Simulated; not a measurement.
# TiSi2, a composed functional: a self-consistent calculation at fixed positions

Program: an electronic-structure code (development build), plane waves with its own PAW datasets. The cell is a known structure type with other elements put in, at an estimated volume. It was generated, and needn't be a real material.

## Input

Lengths are in Å, energies in eV and positions fractional. Keys for the starting density, mixing and convergence are left out.

```yaml
crystal:
  lattice:
    - [1.782046, 3.086591, 0.0]
    - [-1.782046, 3.086591, 0.0]
    - [0.0, 0.0, 3.807146]
  atoms:
    - { symbol: Ti, position: [0.0, 0.0, 0.0], spin: 1.0 }
    - { symbol: Si, position: [0.3333, 0.3334, 0.5] }
    - { symbol: Si, position: [0.6666, 0.6667, 0.5] }
kpoints:
  mp_grid: { grid: [6, 6, 5], shift: [0, 0, 0] }
magnetization:
  spin_polarized: true
scf:
  occupations: { method: fermi_dirac }
hamiltonian:
  pseudopotentials: { kind: paw }
  xc:
    exchange: pbe
    correlation: pbe
    exx: { coeff: 0.219, omega: 0.275 }
basis:
  ecutwfc: 420
```

## Result

- Free energy: -3770.1735 eV per cell, -1256.7245 eV per atom (its zero depends on the PAW datasets)
- Energy extrapolated to zero smearing: -3770.1444 eV per cell
- Valence electrons: 20
- k-points at the start of the run: 39
- Spin: collinear, with every site's spin moment under 0.01 μB

Electrons near each atom are the smooth valence density's integral over a sphere (radii in Å: Ti 1.40, Si 1.40). The spheres may overlap, only waves up to 11 Å⁻¹ are summed, and the values aren't ionic charges.

| Atom | Electrons |
|---|---|
| Ti 1 | 10.88 |
| Si 2 | 4.46 |
| Si 3 | 4.46 |

Long-wave Fourier components of the smooth valence density, as its integral over the cell times exp(-iG·r), in electrons:

| h k l | d, Å | Re | Im |
|---|---|---|---|
| 0 0 1 | 3.807 | 4.81 | 0.00 |
| 0 1 0 | 3.087 | 6.20 | 0.00 |
| 1 0 0 | 3.087 | 6.20 | 0.00 |
| 1 1 0 | 3.087 | 6.20 | 0.00 |
| 0 1 1 | 2.398 | 6.35 | 0.00 |
| 0 1 -1 | 2.398 | 6.35 | 0.00 |
| 1 0 1 | 2.398 | 6.35 | 0.00 |
| 1 0 -1 | 2.398 | 6.35 | 0.00 |
| 1 1 1 | 2.398 | 6.35 | 0.00 |
| 1 1 -1 | 2.398 | 6.35 | 0.00 |
| 0 0 2 | 1.904 | 4.49 | 0.00 |
| 1 -1 0 | 1.782 | 3.77 | 0.00 |
| 1 2 0 | 1.782 | 3.77 | 0.00 |
| 2 1 0 | 1.782 | 3.77 | 0.00 |

This state isn't known to be the ground state.
